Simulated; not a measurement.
# In4Ru2, PBE: a self-consistent calculation at fixed positions

Program: an electronic-structure code (development build), plane waves with its own PAW datasets. The cell is a known structure type with other elements put in, then strained and with its atoms displaced. It was generated, and needn't be a real material.

## Input

Lengths are in Å, energies in eV and positions fractional. Keys for the starting density, mixing and convergence are left out.

```yaml
crystal:
  lattice:
    - [-3.104436, 3.121098, 2.780082]
    - [3.110102, -3.125038, 2.790863]
    - [3.097895, 3.118498, -2.784503]
  atoms:
    - { symbol: In, position: [0.639434, 0.127879, 0.778018] }
    - { symbol: In, position: [0.208545, 0.372102, 0.501889] }
    - { symbol: In, position: [0.299609, 0.822691, 0.16191] }
    - { symbol: In, position: [0.793425, 0.63028, 0.502156] }
    - { symbol: Ru, position: [0.231985, 0.275892, 0.962477] }
    - { symbol: Ru, position: [0.77433, 0.767132, 0.025612] }
kpoints:
  mp_grid: { grid: [4, 4, 4], shift: [0.5, 0.0, 0.5] }
magnetization:
  spin_polarized: false
scf:
  occupations: { method: fermi_dirac }
  lower_state_search: "off"
hamiltonian:
  pseudopotentials: { kind: paw }
  xc: pbe
basis:
  ecutwfc: 420
```

## Result

- Free energy: -34147.0315 eV per cell, -5691.1719 eV per atom (its zero depends on the PAW datasets)
- Energy extrapolated to zero smearing: -34146.9628 eV per cell
- Valence electrons: 84
- k-points at the start of the run: 32
- Spin: not polarised

Electrons near each atom are the smooth valence density's integral over a sphere (radii in Å: In 1.40, Ru 1.40). The spheres may overlap, only waves up to 11 Å⁻¹ are summed, and the values aren't ionic charges.

| Atom | Electrons |
|---|---|
| In 1 | 11.68 |
| In 2 | 11.76 |
| In 3 | 11.79 |
| In 4 | 11.69 |
| Ru 5 | 15.38 |
| Ru 6 | 15.38 |

Long-wave Fourier components of the smooth valence density, as its integral over the cell times exp(-iG·r), in electrons:

| h k l | d, Å | Re | Im |
|---|---|---|---|
| 1 -1 0 | 4.405 | 15.4 | 2.18 |
| 0 0 1 | 4.396 | 12.0 | 2.48 |
| 0 1 -1 | 4.159 | -2.95 | 1.37 |
| 1 0 0 | 4.153 | -0.73 | -1.84 |
| 0 1 0 | 4.150 | -2.97 | 1.87 |
| 1 0 -1 | 4.142 | 5.74 | 0.09 |
| 1 -1 1 | 3.120 | 3.55 | 1.39 |
| 1 -1 -1 | 3.104 | 7.99 | 2.03 |
| 1 1 -1 | 2.785 | 8.64 | 5.70 |
| 1 -2 1 | 2.497 | 12.5 | -1.35 |
| 2 -1 0 | 2.492 | 21.3 | 1.45 |
| 0 1 -2 | 2.492 | -26.9 | 3.91 |
| 1 -2 0 | 2.491 | -23.5 | 0.10 |
| 1 0 1 | 2.491 | -9.70 | -4.46 |

This state isn't known to be the ground state.
